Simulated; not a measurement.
# O8TaRb3, r2SCAN: a self-consistent calculation at fixed positions

Program: an electronic-structure code (development build), plane waves with its own PAW datasets. The cell is disordered. It was generated, and needn't be a real material.

## Input

Lengths are in Å, energies in eV and positions fractional. Keys for the starting density, mixing and convergence are left out.

```yaml
crystal:
  lattice:
    - [6.840983, -1.788979, -0.176367]
    - [0.280954, 4.723228, 1.223499]
    - [0.394443, -0.39609, 6.947119]
  atoms:
    - { symbol: O, position: [0.341455, 0.291766, 0.743202] }
    - { symbol: O, position: [0.507638, 0.501847, 0.991476] }
    - { symbol: O, position: [0.67791, 0.493088, 0.323484] }
    - { symbol: O, position: [0.806272, 0.470331, 0.761852] }
    - { symbol: Ta, position: [0.151754, 0.437524, 0.99783] }
    - { symbol: Rb, position: [0.50828, 0.870479, 0.629269] }
    - { symbol: O, position: [0.271707, 0.893882, 0.245336] }
    - { symbol: O, position: [0.083107, 0.883439, 0.075654] }
    - { symbol: O, position: [0.856744, 0.578018, 0.496472] }
    - { symbol: O, position: [0.934038, 0.569757, 0.239884] }
    - { symbol: Rb, position: [0.687273, 0.039145, 0.098549] }
    - { symbol: Rb, position: [0.052992, 0.132853, 0.499275] }
kpoints:
  mp_grid: { grid: [3, 4, 3], shift: [0.0, 0.0, 0.5] }
magnetization:
  spin_polarized: false
scf:
  occupations: { method: fermi_dirac }
  lower_state_search: "off"
hamiltonian:
  pseudopotentials: { kind: paw }
  xc: r2scan
basis:
  ecutwfc: 500
```

## Result

- Free energy: -24303.5722 eV per cell, -2025.2977 eV per atom (its zero depends on the PAW datasets)
- Energy extrapolated to zero smearing: -24303.4256 eV per cell
- Valence electrons: 88
- k-points at the start of the run: 19
- Spin: not polarised

Electrons near each atom are the smooth valence density's integral over a sphere (radii in Å: O 0.95, Ta 1.40, Rb 1.40). The spheres may overlap, only waves up to 11 Å⁻¹ are summed, and the values aren't ionic charges.

| Atom | Electrons |
|---|---|
| O 1 | 5.38 |
| O 2 | 5.33 |
| O 3 | 5.28 |
| O 4 | 5.31 |
| Ta 5 | 10.37 |
| Rb 6 | 7.48 |
| O 7 | 5.32 |
| O 8 | 5.37 |
| O 9 | 5.30 |
| O 10 | 5.37 |
| Rb 11 | 7.49 |
| Rb 12 | 7.50 |

Long-wave Fourier components of the smooth valence density, as the integral over the cell of the density times exp(-iG·r), in electrons:

| h k l | d, Å | Re | Im |
|---|---|---|---|
| 1 0 0 | 6.912 | 6.30 | 0.11 |
| 0 0 1 | 6.806 | 7.65 | -6.11 |
| 1 0 1 | 5.073 | 1.42 | -17.7 |
| 0 1 0 | 4.686 | -12.6 | -0.06 |
| 1 0 -1 | 4.653 | -4.13 | -0.03 |
| 1 -1 0 | 4.318 | -0.76 | -7.93 |
| 0 1 1 | 4.307 | 3.37 | -5.72 |
| 1 -1 -1 | 3.903 | 7.14 | 1.55 |
| 1 1 0 | 3.550 | -7.75 | -9.62 |
| 0 1 -1 | 3.528 | -13.2 | 2.06 |
| 2 0 0 | 3.456 | -0.89 | -5.30 |
| 1 1 1 | 3.450 | 4.68 | 10.4 |
| 1 -1 1 | 3.435 | -8.35 | 13.1 |
| 0 0 2 | 3.403 | 3.71 | -9.05 |

This state isn't known to be the ground state.
